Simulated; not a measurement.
# BrBaFe2O5, LDA +U: a self-consistent calculation at fixed positions

Program: an electronic-structure code (development build), plane waves with its own PAW datasets. The cell is a known structure type with other elements put in, at an estimated volume. It was generated, and needn't be a real material.

## Input

Lengths are in Å, energies in eV and positions fractional. Keys for the starting density, mixing and convergence are left out.

```yaml
crystal:
  lattice:
    - [3.9510759, 0.0, 0.0]
    - [0.0, 3.94646546, 0.0]
    - [0.0, 0.0, 7.61153227]
  symmetry: { detect: false, time_reversal: true }
  atoms:
    - { symbol: Br, position: [0.0, 0.0, 0.5] }
    - { symbol: Ba, position: [0.0, 0.0, 0.0] }
    - { symbol: Fe, position: [0.5, 0.5, 0.2634], spin: 4.0 }
    - { symbol: Fe, position: [0.5, 0.5, 0.7366], spin: 4.0 }
    - { symbol: O, position: [0.5, 0.5, 0.0] }
    - { symbol: O, position: [0.5, 0.0, 0.3153] }
    - { symbol: O, position: [0.5, 0.0, 0.6847] }
    - { symbol: O, position: [0.0, 0.5, 0.3121] }
    - { symbol: O, position: [0.0, 0.5, 0.6879] }
kpoints:
  mp_grid: { grid: [5, 5, 3], shift: [0.0, 0.5, 0.5] }
magnetization:
  spin_polarized: true
scf:
  occupations: { method: fermi_dirac }
  lower_state_search: standard
hamiltonian:
  pseudopotentials: { kind: paw }
  xc: lda
  hubbard:
    projectors: all-electron-ortho-atomic
    sites:
      - { species: Fe, l: d, u_eff: 3.89 }
      - { species: O, l: p, u_eff: 0.0 }
    v: [{ species: [Fe, O], l: [d, p], v: 0.54, r_cut: 2.406 }]
basis:
  ecutwfc: 420
```

## Result

- Free energy: -20081.8174 eV per cell, -2231.3130 eV per atom (its zero depends on the PAW datasets)
- Energy extrapolated to zero smearing: -20081.7371 eV per cell
- Valence electrons: 79
- k-points at the start of the run: 38
- Spin: collinear
- Total spin moment of the cell: about 0.0 μB

Electrons near each atom are the smooth valence density's integral over a sphere (radii in Å: Br 1.40, Ba 1.40, Fe 1.40, O 0.95). The spheres may overlap, only waves up to 11 Å⁻¹ are summed, and the values aren't ionic charges. The spin moments are the program's own, from other spheres that don't overlap.

| Atom | Electrons | Spin moment, μB |
|---|---|---|
| Br 1 | 5.79 | 0.00 |
| Ba 2 | 7.37 | 0.00 |
| Fe 3 | 15.80 | 3.32 |
| Fe 4 | 15.80 | -3.32 |
| O 5 | 5.64 | 0.00 |
| O 6 | 5.53 | 0.17 |
| O 7 | 5.53 | -0.17 |
| O 8 | 5.53 | 0.18 |
| O 9 | 5.53 | -0.18 |

Long-wave Fourier components of the smooth valence density, as its integral over the cell times exp(-iG·r), in electrons:

| h k l | d, Å | Re | Im |
|---|---|---|---|
| 0 0 1 | 7.612 | -3.51 | 0.00 |
| 1 0 0 | 3.951 | -21.4 | 0.00 |
| 0 1 0 | 3.946 | -21.5 | 0.00 |
| 0 0 2 | 3.806 | -25.0 | 0.00 |
| 1 0 1 | 3.507 | -1.82 | 0.00 |
| 1 0 -1 | 3.507 | -1.82 | 0.00 |
| 0 1 1 | 3.503 | -2.17 | 0.00 |
| 0 1 -1 | 3.503 | -2.17 | 0.00 |
| 1 1 0 | 2.792 | 14.2 | 0.00 |
| 1 -1 0 | 2.792 | 14.2 | 0.00 |
| 1 0 2 | 2.741 | 21.8 | 0.00 |
| 1 0 -2 | 2.741 | 21.8 | 0.00 |
| 0 1 2 | 2.740 | 22.2 | 0.00 |
| 0 1 -2 | 2.740 | 22.2 | 0.00 |

This state isn't known to be the ground state.
